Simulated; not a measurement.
# Y2Hf2Se6, a composed functional: a self-consistent calculation at fixed positions

Program: an electronic-structure code (development build), plane waves with its own PAW datasets. The cell is a known structure type with other elements put in, then strained and with its atoms displaced. It was generated, and needn't be a real material.

## Input

Lengths are in Å, energies in eV and positions fractional. Keys for the starting density, mixing and convergence are left out.

```yaml
crystal:
  lattice:
    - [3.940103, -0.01578, 0.017877]
    - [1.995672, -6.435878, 0.052188]
    - [-0.043922, 0.065445, -9.936481]
  atoms:
    - { symbol: "Y", position: [0.999055, 0.0228, 0.009599] }
    - { symbol: "Y", position: [0.038348, 0.988978, 0.507628] }
    - { symbol: Hf, position: [0.779362, 0.477046, 0.733918] }
    - { symbol: Hf, position: [0.237337, 0.508428, 0.238332] }
    - { symbol: Se, position: [0.103904, 0.823694, 0.738502] }
    - { symbol: Se, position: [0.920102, 0.170427, 0.247493] }
    - { symbol: Se, position: [0.39472, 0.301033, 0.943688] }
    - { symbol: Se, position: [0.613133, 0.703982, 0.45155] }
    - { symbol: Se, position: [0.654895, 0.707606, 0.075885] }
    - { symbol: Se, position: [0.371671, 0.254736, 0.576608] }
kpoints:
  mp_grid: { grid: [5, 3, 2], shift: [0.0, 0.0, 0.0] }
magnetization:
  spin_polarized: false
scf:
  occupations: { method: fermi_dirac }
  lower_state_search: "off"
hamiltonian:
  pseudopotentials: { kind: paw }
  xc: { exchange: { b88: 0.34, rpw86: 0.66 }, correlation: vwn5 }
basis:
  ecutwfc: 420
```

## Result

- Free energy: -72790.2546 eV per cell, -7279.0255 eV per atom (its zero depends on the PAW datasets)
- Energy extrapolated to zero smearing: -72790.1611 eV per cell
- Valence electrons: 170
- k-points at the start of the run: 16
- Spin: not polarised

Electrons near each atom are the smooth valence density's integral over a sphere (radii in Å: Y 1.40, Hf 1.40, Se 1.40). The spheres may overlap, only waves up to 11 Å⁻¹ are summed, and the values aren't ionic charges.

| Atom | Electrons |
|---|---|
| Y 1 | 8.98 |
| Y 2 | 9.12 |
| Hf 3 | 23.61 |
| Hf 4 | 23.63 |
| Se 5 | 15.22 |
| Se 6 | 15.25 |
| Se 7 | 15.17 |
| Se 8 | 15.19 |
| Se 9 | 15.14 |
| Se 10 | 15.26 |

Long-wave Fourier components of the smooth valence density, as its integral over the cell times exp(-iG·r), in electrons:

| h k l | d, Å | Re | Im |
|---|---|---|---|
| 0 0 1 | 9.935 | -1.79 | 0.57 |
| 0 1 0 | 6.427 | -27.9 | -2.86 |
| 0 1 -1 | 5.430 | -3.86 | -4.18 |
| 0 1 1 | 5.364 | -2.35 | -2.43 |
| 0 0 2 | 4.968 | -17.0 | -17.5 |
| 0 1 -2 | 3.956 | 31.6 | -0.98 |
| 0 1 2 | 3.906 | 33.8 | 4.59 |
| 1 1 0 | 3.775 | 7.25 | -3.50 |
| 1 0 0 | 3.759 | 3.95 | -1.60 |
| 1 1 -1 | 3.544 | -9.65 | 8.42 |
| 1 0 -1 | 3.521 | 11.2 | 1.48 |
| 1 1 1 | 3.515 | 11.4 | 8.56 |
| 1 0 1 | 3.510 | -10.1 | 0.58 |
| 0 0 3 | 3.312 | 2.04 | 1.44 |

This state isn't known to be the ground state.
